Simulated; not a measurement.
# GaNi2Zr, a composed functional: a self-consistent calculation at fixed positions

Program: an electronic-structure code (development build), plane waves with its own PAW datasets. The cell is a known structure type with other elements put in, then strained and with its atoms displaced. It was generated, and needn't be a real material.

## Input

Lengths are in Å, energies in eV and positions fractional. Keys for the starting density, mixing and convergence are left out.

```yaml
crystal:
  lattice:
    - [0.090696, 3.013585, 2.98229]
    - [2.98967, 0.121393, 2.951593]
    - [2.998508, 2.991726, 0.112555]
  atoms:
    - { symbol: Ga, position: [0.988393, 0.010236, 0.015405] }
    - { symbol: Ni, position: [0.283414, 0.261633, 0.235152] }
    - { symbol: Ni, position: [0.801485, 0.737503, 0.67375] }
    - { symbol: Zr, position: [0.471307, 0.552468, 0.459554] }
kpoints:
  mp_grid: { grid: [5, 5, 5], shift: [0.5, 0.0, 0.5] }
magnetization:
  spin_polarized: false
scf:
  occupations: { method: fermi_dirac }
  lower_state_search: "off"
hamiltonian:
  pseudopotentials: { kind: paw }
  xc: { exchange: r2scan, correlation: pbesol }
basis:
  ecutwfc: 500
```

## Result

- Free energy: -19697.8376 eV per cell, -4924.4594 eV per atom (its zero depends on the PAW datasets)
- Energy extrapolated to zero smearing: -19697.8017 eV per cell
- Valence electrons: 61
- k-points at the start of the run: 63
- Spin: not polarised

Electrons near each atom are the smooth valence density's integral over a sphere (radii in Å: Ga 1.40, Ni 1.38, Zr 1.40). The spheres may overlap, only waves up to 11 Å⁻¹ are summed, and the values aren't ionic charges.

| Atom | Electrons |
|---|---|
| Ga 1 | 12.74 |
| Ni 2 | 18.21 |
| Ni 3 | 18.30 |
| Zr 4 | 10.55 |

Long-wave Fourier components of the smooth valence density, as the integral over the cell of the density times exp(-iG·r), in electrons:

| h k l | d, Å | Re | Im |
|---|---|---|---|
| 1 1 1 | 3.512 | 9.03 | -1.48 |
| 1 0 0 | 3.372 | 4.62 | -0.95 |
| 0 0 1 | 3.337 | -2.17 | -4.19 |
| 0 1 0 | 3.324 | 1.14 | 1.54 |
| 0 1 1 | 2.947 | -10.3 | -9.40 |
| 1 0 1 | 2.938 | -12.6 | 1.73 |
| 1 1 0 | 2.907 | -11.4 | 6.29 |
| 2 1 1 | 2.118 | 31.7 | -4.43 |
| 1 1 2 | 2.115 | 29.6 | 6.03 |
| 1 2 1 | 2.098 | 31.4 | -1.32 |
| 1 -1 0 | 2.047 | 30.3 | -3.12 |
| 1 0 -1 | 2.042 | 27.8 | -9.95 |
| 0 1 -1 | 2.018 | 29.8 | -7.41 |
| 2 1 2 | 1.816 | -2.38 | -2.29 |

This state isn't known to be the ground state. Spin polarisation was switched off, and a magnetic state may lie much lower.
